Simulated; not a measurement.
# LuCuSi3, a composed functional: a self-consistent calculation at fixed positions

Program: an electronic-structure code (development build), plane waves with its own PAW datasets. The cell is a known structure type with other elements put in, then strained and with its atoms displaced. It was generated, and needn't be a real material.

## Input

Lengths are in Å, energies in eV and positions fractional. Keys for the starting density, mixing and convergence are left out.

```yaml
crystal:
  lattice:
    - [0.004163, 3.892709, 0.005152]
    - [3.956155, 0.004163, -0.045859]
    - [2.036487, 1.942108, -4.876311]
  atoms:
    - { symbol: Lu, position: [0.203768, 0.125854, 0.6264] }
    - { symbol: Cu, position: [0.559222, 0.511807, 0.937618], spin: 1.0 }
    - { symbol: Si, position: [0.865321, 0.363492, 0.272127] }
    - { symbol: Si, position: [0.409039, 0.914547, 0.226221] }
    - { symbol: Si, position: [0.727711, 0.715714, 0.525376] }
kpoints:
  mp_grid: { grid: [3, 3, 2], shift: [0, 0, 0] }
magnetization:
  spin_polarized: true
scf:
  occupations: { method: fermi_dirac }
hamiltonian:
  pseudopotentials: { kind: paw }
  xc: { exchange: pbe, correlation: pbe, exx: { coeff: 0.386 } }
basis:
  ecutwfc: 420
```

## Result

The hybrid ran on the mesh above. Its free energy and density were then corrected to a 5×5×4 mesh, by adding the change that a PBE run showed between the two meshes.

- Free energy: -23261.9600 eV per cell, -4652.3920 eV per atom (its zero depends on the PAW datasets)
- Valence electrons: 56
- k-points at the start of the run: 10
- Spin: collinear
- Total spin moment of the cell: about 0.1 μB

Electrons near each atom are the smooth valence density's integral over a sphere (radii in Å: Lu 1.40, Cu 1.40, Si 1.40). The spheres may overlap, only waves up to 11 Å⁻¹ are summed, and the values aren't ionic charges. The spin moments are the program's own, from other spheres that don't overlap.

| Atom | Electrons | Spin moment, μB |
|---|---|---|
| Lu 1 | 23.20 | 0.01 |
| Cu 2 | 19.19 | 0.02 |
| Si 3 | 3.84 | 0.01 |
| Si 4 | 3.72 | 0.01 |
| Si 5 | 4.38 | 0.00 |

Long-wave Fourier components of the smooth valence density, as its integral over the cell times exp(-iG·r), in electrons:

| h k l | d, Å | Re | Im |
|---|---|---|---|
| 0 0 1 | 4.855 | -1.63 | 17.1 |
| 0 1 1 | 3.693 | -14.8 | 12.4 |
| 0 1 0 | 3.634 | -2.39 | -11.1 |
| 1 0 0 | 3.616 | -9.83 | -10.4 |
| 1 0 1 | 3.610 | -6.64 | 14.6 |
| 1 1 1 | 2.777 | 29.0 | 4.19 |
| 1 -1 0 | 2.771 | 27.0 | -11.9 |
| 0 1 2 | 2.534 | -21.0 | -19.0 |
| 1 0 -1 | 2.492 | -23.0 | 15.6 |
| 1 0 2 | 2.486 | -26.7 | -8.81 |
| 0 1 -1 | 2.477 | -26.5 | 5.64 |
| 0 0 2 | 2.428 | 8.67 | -5.64 |
| 1 -1 -1 | 2.426 | -4.49 | -13.7 |
| 1 1 2 | 2.426 | -0.85 | 12.5 |

This state isn't known to be the ground state.
